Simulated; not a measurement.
# O6NbLaBa2, a composed functional: a self-consistent calculation at fixed positions

Program: an electronic-structure code (development build), plane waves with its own PAW datasets. The cell is strained, with displaced atoms. It was generated, and needn't be a real material.

## Input

Lengths are in Å, energies in eV and positions fractional. Keys for the starting density, mixing and convergence are left out.

```yaml
crystal:
  lattice:
    - [3.225816, 3.065849, 4.430352]
    - [3.189975, -3.06667, 4.456312]
    - [3.187444, 3.102824, -4.390172]
  atoms:
    - { symbol: O, position: [0.277658, 0.599557, 0.307997] }
    - { symbol: O, position: [0.731839, 0.353526, 0.649998] }
    - { symbol: Nb, position: [0.494203, 0.494985, 0.975992] }
    - { symbol: La, position: [0.026785, 0.453294, 0.461078] }
    - { symbol: Ba, position: [0.725988, 0.979229, 0.183336] }
    - { symbol: Ba, position: [0.261541, 0.971819, 0.75478] }
    - { symbol: O, position: [0.253139, 0.987689, 0.194584] }
    - { symbol: O, position: [0.201061, 0.606328, 0.84607] }
    - { symbol: O, position: [0.720091, 0.028224, 0.799407] }
    - { symbol: O, position: [0.765686, 0.512406, 0.234069] }
kpoints:
  mp_grid: { grid: [4, 4, 4], shift: [0.0, 0.5, 0.5] }
magnetization:
  spin_polarized: false
scf:
  occupations: { method: gaussian, width: 0.2983 }
  lower_state_search: "off"
hamiltonian:
  pseudopotentials: { kind: paw }
  xc: { exchange: { pbe: 0.68, slater: 0.32 }, correlation: lda }
basis:
  ecutwfc: 420
```

## Result

- Free energy: -26091.1804 eV per cell, -2609.1180 eV per atom (its zero depends on the PAW datasets)
- Energy extrapolated to zero smearing: -26091.1804 eV per cell
- Valence electrons: 80
- k-points at the start of the run: 32
- Spin: not polarised

Electrons near each atom are the smooth valence density's integral over a sphere (radii in Å: O 0.95, Nb 1.40, La 1.40, Ba 1.40). The spheres may overlap, only waves up to 11 Å⁻¹ are summed, and the values aren't ionic charges.

| Atom | Electrons |
|---|---|
| O 1 | 5.65 |
| O 2 | 5.65 |
| Nb 3 | 11.55 |
| La 4 | 8.52 |
| Ba 5 | 7.40 |
| Ba 6 | 7.37 |
| O 7 | 5.76 |
| O 8 | 5.71 |
| O 9 | 5.65 |
| O 10 | 5.64 |

Long-wave Fourier components of the smooth valence density, as its integral over the cell times exp(-iG·r), in electrons:

| h k l | d, Å | Re | Im |
|---|---|---|---|
| 1 1 0 | 5.204 | 11.5 | 0.32 |
| 0 0 1 | 5.132 | 7.40 | -1.48 |
| 0 1 -1 | 5.055 | -0.57 | 1.15 |
| 1 0 0 | 5.015 | -4.43 | -1.37 |
| 1 0 1 | 4.446 | -13.5 | -3.23 |
| 1 1 -1 | 4.410 | 15.1 | -1.42 |
| 0 1 0 | 4.395 | -10.5 | 1.70 |
| 1 1 1 | 3.188 | 2.85 | 10.2 |
| 1 2 -1 | 3.139 | -14.6 | 2.17 |
| 2 1 0 | 3.137 | -13.9 | -4.49 |
| 0 1 -2 | 3.124 | -7.79 | 4.99 |
| 1 0 -1 | 3.088 | -8.21 | 0.01 |
| 1 -1 1 | 3.066 | 8.58 | -3.24 |
| 2 1 1 | 2.713 | -13.0 | -4.76 |

This state isn't known to be the ground state.
